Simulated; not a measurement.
# Cd6Tb2, PBE: a self-consistent calculation at fixed positions

Program: an electronic-structure code (development build), plane waves with its own PAW datasets. The cell matches entry 1524114 of the Crystallography Open Database, at 0.993 times its volume per atom.

## Input

Lengths are in Å, energies in eV and positions fractional. Keys for the starting density, mixing and convergence are left out.

```yaml
crystal:
  lattice:
    - [3.47316502, 5.47186849, 0.0]
    - [3.47316502, -5.47186849, 0.0]
    - [0.0, 0.0, -4.83938633]
  atoms:
    - { symbol: Cd, position: [0.3079, 0.1179, 0.75] }
    - { symbol: Cd, position: [0.6921, 0.8821, 0.25] }
    - { symbol: Cd, position: [0.1179, 0.3079, 0.25] }
    - { symbol: Cd, position: [0.8821, 0.6921, 0.75] }
    - { symbol: Cd, position: [0.8249, 0.1751, 0.75] }
    - { symbol: Cd, position: [0.1751, 0.8249, 0.25] }
    - { symbol: Tb, position: [0.3679, 0.6321, 0.75], spin: 6.0 }
    - { symbol: Tb, position: [0.6321, 0.3679, 0.25], spin: 6.0 }
kpoints:
  mp_grid: { grid: [3, 3, 4], shift: [0.5, 0.5, 0.0] }
magnetization:
  spin_polarized: true
scf:
  occupations: { method: cold, width: 0.017 }
hamiltonian:
  pseudopotentials: { kind: paw }
  xc: pbe
basis:
  ecutwfc: 420
```

## Result

- Free energy: -69416.2477 eV per cell, -8677.0310 eV per atom (its zero depends on the PAW datasets)
- Energy extrapolated to zero smearing: -69416.2479 eV per cell
- Valence electrons: 158
- k-points at the start of the run: 19 (the crystal's symmetry wasn't imposed)
- Spin: collinear
- Total spin moment of the cell: about 12.0 μB

Electrons near each atom are the smooth valence density's integral over a sphere (radii in Å: Cd 1.40, Tb 1.40). The spheres may overlap, only waves up to 11 Å⁻¹ are summed, and the values aren't ionic charges. The spin moments are the program's own, from other spheres that don't overlap.

| Atom | Electrons | Spin moment, μB |
|---|---|---|
| Cd 1 | 18.83 | 0.00 |
| Cd 2 | 18.83 | 0.00 |
| Cd 3 | 18.83 | 0.00 |
| Cd 4 | 18.83 | 0.00 |
| Cd 5 | 18.80 | 0.00 |
| Cd 6 | 18.80 | 0.00 |
| Tb 7 | 16.74 | 5.88 |
| Tb 8 | 16.74 | 5.88 |

Long-wave Fourier components of the smooth valence density, as its integral over the cell times exp(-iG·r), in electrons:

| h k l | d, Å | Re | Im |
|---|---|---|---|
| 0 1 0 | 5.865 | 7.83 | 0.00 |
| 1 0 0 | 5.865 | 7.83 | 0.00 |
| 1 -1 0 | 5.472 | 2.36 | 0.00 |
| 0 1 1 | 3.733 | -0.36 | 0.00 |
| 0 1 -1 | 3.733 | 0.36 | 0.00 |
| 1 0 1 | 3.733 | 0.36 | 0.00 |
| 1 0 -1 | 3.733 | -0.36 | 0.00 |
| 1 -1 1 | 3.625 | 5.63 | 0.00 |
| 1 -1 -1 | 3.625 | -5.63 | 0.00 |
| 1 1 0 | 3.473 | 2.29 | 0.00 |
| 1 -2 0 | 3.230 | -11.5 | -0.01 |
| 2 -1 0 | 3.230 | -11.5 | 0.01 |
| 0 2 0 | 2.932 | -35.0 | 0.00 |
| 2 0 0 | 2.932 | -35.0 | 0.00 |

This state isn't known to be the ground state. An open f shell has many self-consistent states, and a run often ends in a higher one.
